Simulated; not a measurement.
# Ca2H6, PBE: a self-consistent calculation at fixed positions

Program: an electronic-structure code (development build), plane waves with its own PAW datasets. The cell is a known structure type with other elements put in, at an estimated volume. It was generated, and needn't be a real material.

## Input

Lengths are in Å, energies in eV and positions fractional. Keys for the starting density, mixing and convergence are left out.

```yaml
crystal:
  lattice:
    - [4.249325, 0.0, 0.0]
    - [0.0, 4.249325, 0.0]
    - [0.0, 0.0, 4.249325]
  atoms:
    - { symbol: Ca, position: [0.0, 0.0, 0.0] }
    - { symbol: Ca, position: [0.5, 0.5, 0.5] }
    - { symbol: H, position: [0.25, 0.0, 0.5] }
    - { symbol: H, position: [0.5, 0.75, 0.0] }
    - { symbol: H, position: [0.75, 0.0, 0.5] }
    - { symbol: H, position: [0.5, 0.25, 0.0] }
    - { symbol: H, position: [0.0, 0.5, 0.75] }
    - { symbol: H, position: [0.0, 0.5, 0.25] }
kpoints:
  mp_grid: { grid: [4, 4, 4], shift: [0.0, 0.0, 0.0] }
magnetization:
  spin_polarized: false
scf:
  occupations: { method: fermi_dirac }
  lower_state_search: "off"
hamiltonian:
  pseudopotentials: { kind: paw }
  xc: pbe
total_charge: -1
basis:
  ecutwfc: 420
```

## Result

- Free energy: -3723.9714 eV per cell, -465.4964 eV per atom (its zero depends on the PAW datasets)
- Energy extrapolated to zero smearing: -3723.9187 eV per cell
- Valence electrons: 27
- k-points at the start of the run: 10
- Spin: not polarised

Electrons near each atom are the smooth valence density's integral over a sphere (radii in Å: Ca 1.40, H 0.66). The spheres may overlap, only waves up to 11 Å⁻¹ are summed, and the values aren't ionic charges.

| Atom | Electrons |
|---|---|
| Ca 1 | 8.62 |
| Ca 2 | 8.62 |
| H 3 | 0.64 |
| H 4 | 0.64 |
| H 5 | 0.64 |
| H 6 | 0.64 |
| H 7 | 0.64 |
| H 8 | 0.64 |

Long-wave Fourier components of the smooth valence density, as its integral over the cell times exp(-iG·r), in electrons:

| h k l | d, Å | Re | Im |
|---|---|---|---|
| 0 1 1 | 3.005 | 9.76 | 0.00 |
| 0 1 -1 | 3.005 | 9.76 | 0.00 |
| 1 0 1 | 3.005 | 9.76 | 0.00 |
| 1 0 -1 | 3.005 | 9.76 | 0.00 |
| 1 1 0 | 3.005 | 9.76 | 0.00 |
| 1 -1 0 | 3.005 | 9.76 | 0.00 |
| 0 0 2 | 2.125 | 8.91 | 0.00 |
| 0 2 0 | 2.125 | 8.91 | 0.00 |
| 2 0 0 | 2.125 | 8.91 | 0.00 |
| 0 1 2 | 1.900 | 1.66 | 0.00 |
| 0 1 -2 | 1.900 | 1.66 | 0.00 |
| 0 2 1 | 1.900 | -1.66 | 0.00 |
| 0 2 -1 | 1.900 | -1.66 | 0.00 |
| 1 0 2 | 1.900 | -1.66 | 0.00 |

This state isn't known to be the ground state.
